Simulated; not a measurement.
# O3Hg4, r2SCAN: a self-consistent calculation at fixed positions

Program: an electronic-structure code (development build), plane waves with its own PAW datasets. The cell is a crystal's, with a point defect. It was generated, and needn't be a real material.

## Input

Lengths are in Å, energies in eV and positions fractional. Keys for the starting density, mixing and convergence are left out.

```yaml
crystal:
  lattice:
    - [3.218622, -0.083556, 3.467039]
    - [3.274268, 0.038245, -3.519293]
    - [-0.037812, 5.626705, -0.095444]
  atoms:
    - { symbol: O, position: [0.100394, 0.411702, 0.979864] }
    - { symbol: O, position: [0.562974, 0.903302, 0.969726] }
    - { symbol: O, position: [0.610503, 0.437358, 0.49206] }
    - { symbol: Hg, position: [0.995896, 0.996589, 0.999204] }
    - { symbol: Hg, position: [0.997184, 0.496003, 0.4696] }
    - { symbol: Hg, position: [0.508034, 0.482941, 0.026563] }
    - { symbol: Hg, position: [0.509059, 0.982774, 0.474131] }
kpoints:
  mp_grid: { grid: [4, 4, 3], shift: [0.0, 0.0, 0.0] }
magnetization:
  spin_polarized: false
scf:
  occupations: { method: methfessel_paxton, width: 0.0102 }
  lower_state_search: "off"
hamiltonian:
  pseudopotentials: { kind: paw }
  xc: r2scan
total_charge: -2
basis:
  ecutwfc: 500
```

## Result

- Free energy: -56982.9630 eV per cell, -8140.4233 eV per atom (its zero depends on the PAW datasets)
- Energy extrapolated to zero smearing: -56982.9630 eV per cell
- Valence electrons: 100
- k-points at the start of the run: 26
- Spin: not polarised

Electrons near each atom are the smooth valence density's integral over a sphere (radii in Å: O 0.95, Hg 1.40). The spheres may overlap, only waves up to 11 Å⁻¹ are summed, and the values aren't ionic charges.

| Atom | Electrons |
|---|---|
| O 1 | 5.75 |
| O 2 | 5.69 |
| O 3 | 5.77 |
| Hg 4 | 18.89 |
| Hg 5 | 19.03 |
| Hg 6 | 18.97 |
| Hg 7 | 18.68 |

Long-wave Fourier components of the smooth valence density, as its integral over the cell times exp(-iG·r), in electrons:

| h k l | d, Å | Re | Im |
|---|---|---|---|
| 0 0 1 | 5.624 | 5.71 | -7.35 |
| 0 1 0 | 4.794 | -5.12 | -1.77 |
| 1 0 0 | 4.716 | -4.79 | 4.67 |
| 1 0 -1 | 3.675 | 3.20 | -5.92 |
| 0 1 1 | 3.672 | 4.34 | 2.94 |
| 0 1 -1 | 3.624 | 5.03 | -3.62 |
| 1 0 1 | 3.555 | 4.02 | -2.18 |
| 1 -1 0 | 3.491 | -2.31 | 4.52 |
| 1 1 0 | 3.246 | -4.85 | -1.88 |
| 1 -1 -1 | 3.013 | 44.6 | 6.06 |
| 1 -1 1 | 2.921 | 40.6 | 9.10 |
| 1 1 -1 | 2.829 | 34.4 | 2.33 |
| 0 0 2 | 2.812 | 57.6 | 7.54 |
| 1 1 1 | 2.794 | 33.9 | 3.68 |

This state isn't known to be the ground state.
